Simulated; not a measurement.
# LuSi2O4Br, a composed functional: a self-consistent calculation at fixed positions

Program: an electronic-structure code (development build), plane waves with its own PAW datasets. The cell is a known structure type with other elements put in, at an estimated volume. It was generated, and needn't be a real material.

## Input

Lengths are in Å, energies in eV and positions fractional. Keys for the starting density, mixing and convergence are left out.

```yaml
crystal:
  lattice:
    - [3.50473, 0.0, 0.0]
    - [0.0, 3.50473, 0.0]
    - [0.0, 0.0, 8.322]
  atoms:
    - { symbol: Lu, position: [0.0, 0.0, 0.0] }
    - { symbol: Si, position: [0.5, 0.5, 0.7293] }
    - { symbol: Si, position: [0.5, 0.5, 0.2707] }
    - { symbol: O, position: [0.5, 0.0, 0.854] }
    - { symbol: O, position: [0.0, 0.5, 0.854] }
    - { symbol: O, position: [0.5, 0.0, 0.146] }
    - { symbol: O, position: [0.0, 0.5, 0.146] }
    - { symbol: Br, position: [0.0, 0.0, 0.5] }
kpoints:
  mp_grid: { grid: [5, 5, 2], shift: [0.5, 0.5, 0.0] }
magnetization:
  spin_polarized: false
scf:
  occupations: { method: fermi_dirac }
  lower_state_search: "off"
hamiltonian:
  pseudopotentials: { kind: paw }
  xc: { exchange: { rpw86: 0.75, b88: 0.25 }, correlation: pbe }
basis:
  ecutwfc: 420
```

## Result

- Free energy: -21187.3223 eV per cell, -2648.4153 eV per atom (its zero depends on the PAW datasets)
- Energy extrapolated to zero smearing: -21187.2832 eV per cell
- Valence electrons: 64
- k-points at the start of the run: 12
- Spin: not polarised

Electrons near each atom are the smooth valence density's integral over a sphere (radii in Å: Lu 1.40, Si 1.40, O 0.95, Br 1.40). The spheres may overlap, only waves up to 11 Å⁻¹ are summed, and the values aren't ionic charges.

| Atom | Electrons |
|---|---|
| Lu 1 | 23.73 |
| Si 2 | 3.31 |
| Si 3 | 3.31 |
| O 4 | 5.80 |
| O 5 | 5.80 |
| O 6 | 5.80 |
| O 7 | 5.80 |
| Br 8 | 6.01 |

Long-wave Fourier components of the smooth valence density, as its integral over the cell times exp(-iG·r), in electrons:

| h k l | d, Å | Re | Im |
|---|---|---|---|
| 0 0 1 | 8.322 | 30.5 | 0.00 |
| 0 0 2 | 4.161 | 15.5 | 0.00 |
| 0 1 0 | 3.505 | 19.7 | 0.00 |
| 1 0 0 | 3.505 | 19.7 | 0.00 |
| 0 1 1 | 3.230 | 15.2 | 0.00 |
| 0 1 -1 | 3.230 | 15.2 | 0.00 |
| 1 0 1 | 3.230 | 15.2 | 0.00 |
| 1 0 -1 | 3.230 | 15.2 | 0.00 |
| 0 0 3 | 2.774 | -1.24 | 0.00 |
| 0 1 2 | 2.681 | 19.5 | 0.00 |
| 0 1 -2 | 2.681 | 19.5 | 0.00 |
| 1 0 2 | 2.681 | 19.5 | 0.00 |
| 1 0 -2 | 2.681 | 19.5 | 0.00 |
| 1 1 0 | 2.478 | 2.27 | 0.00 |

This state isn't known to be the ground state.
